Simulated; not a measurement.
# PdHf2, r2SCAN: a self-consistent calculation at fixed positions

Program: an electronic-structure code (development build), plane waves with its own PAW datasets. The cell matches entry 1522586 of the Crystallography Open Database, at 1.019 times its volume per atom.

## Input

Lengths are in Å, energies in eV and positions fractional. Keys for the starting density, mixing and convergence are left out.

```yaml
crystal:
  lattice:
    - [-1.63575524, 1.63575524, 5.56539178]
    - [1.63575524, -1.63575524, 5.56539178]
    - [1.63575524, 1.63575524, -5.56539178]
  atoms:
    - { symbol: Pd, position: [0.0, 0.0, 0.0] }
    - { symbol: Hf, position: [0.33, 0.33, 0.0] }
    - { symbol: Hf, position: [0.67, 0.67, 0.0] }
kpoints:
  mp_grid: { grid: [6, 6, 8], shift: [0.0, 0.0, 0.5] }
magnetization:
  spin_polarized: false
scf:
  occupations: { method: cold, width: 0.1007 }
  lower_state_search: "off"
hamiltonian:
  pseudopotentials: { kind: paw }
  xc: r2scan
basis:
  ecutwfc: 500
```

## Result

- Free energy: -38453.0653 eV per cell, -12817.6884 eV per atom (its zero depends on the PAW datasets)
- Energy extrapolated to zero smearing: -38453.0655 eV per cell
- Valence electrons: 70
- k-points at the start of the run: 84
- Spin: not polarised

Electrons near each atom are the smooth valence density's integral over a sphere (radii in Å: Pd 1.40, Hf 1.40). The spheres may overlap, only waves up to 11 Å⁻¹ are summed, and the values aren't ionic charges.

| Atom | Electrons |
|---|---|
| Pd 1 | 17.29 |
| Hf 2 | 24.02 |
| Hf 3 | 24.02 |

Long-wave Fourier components of the smooth valence density, as its integral over the cell times exp(-iG·r), in electrons:

| h k l | d, Å | Re | Im |
|---|---|---|---|
| 1 1 -1 | 5.565 | -8.70 | 0.00 |
| 0 1 0 | 3.139 | -5.09 | 0.00 |
| 1 0 -1 | 3.139 | -5.08 | 0.00 |
| 0 1 -1 | 3.139 | -5.08 | 0.00 |
| 1 0 0 | 3.139 | -5.09 | 0.00 |
| 2 2 -2 | 2.783 | -2.95 | 0.00 |
| 1 2 -2 | 2.454 | 39.4 | 0.00 |
| 1 2 -1 | 2.454 | 39.4 | 0.00 |
| 2 1 -2 | 2.454 | 39.4 | 0.00 |
| 2 1 -1 | 2.454 | 39.4 | 0.00 |
| 1 -1 0 | 2.313 | 37.2 | 0.00 |
| 0 0 1 | 2.313 | 37.2 | 0.00 |
| 0 2 -1 | 2.136 | -5.81 | 0.00 |
| 1 1 0 | 2.136 | -5.82 | 0.00 |

This state isn't known to be the ground state.
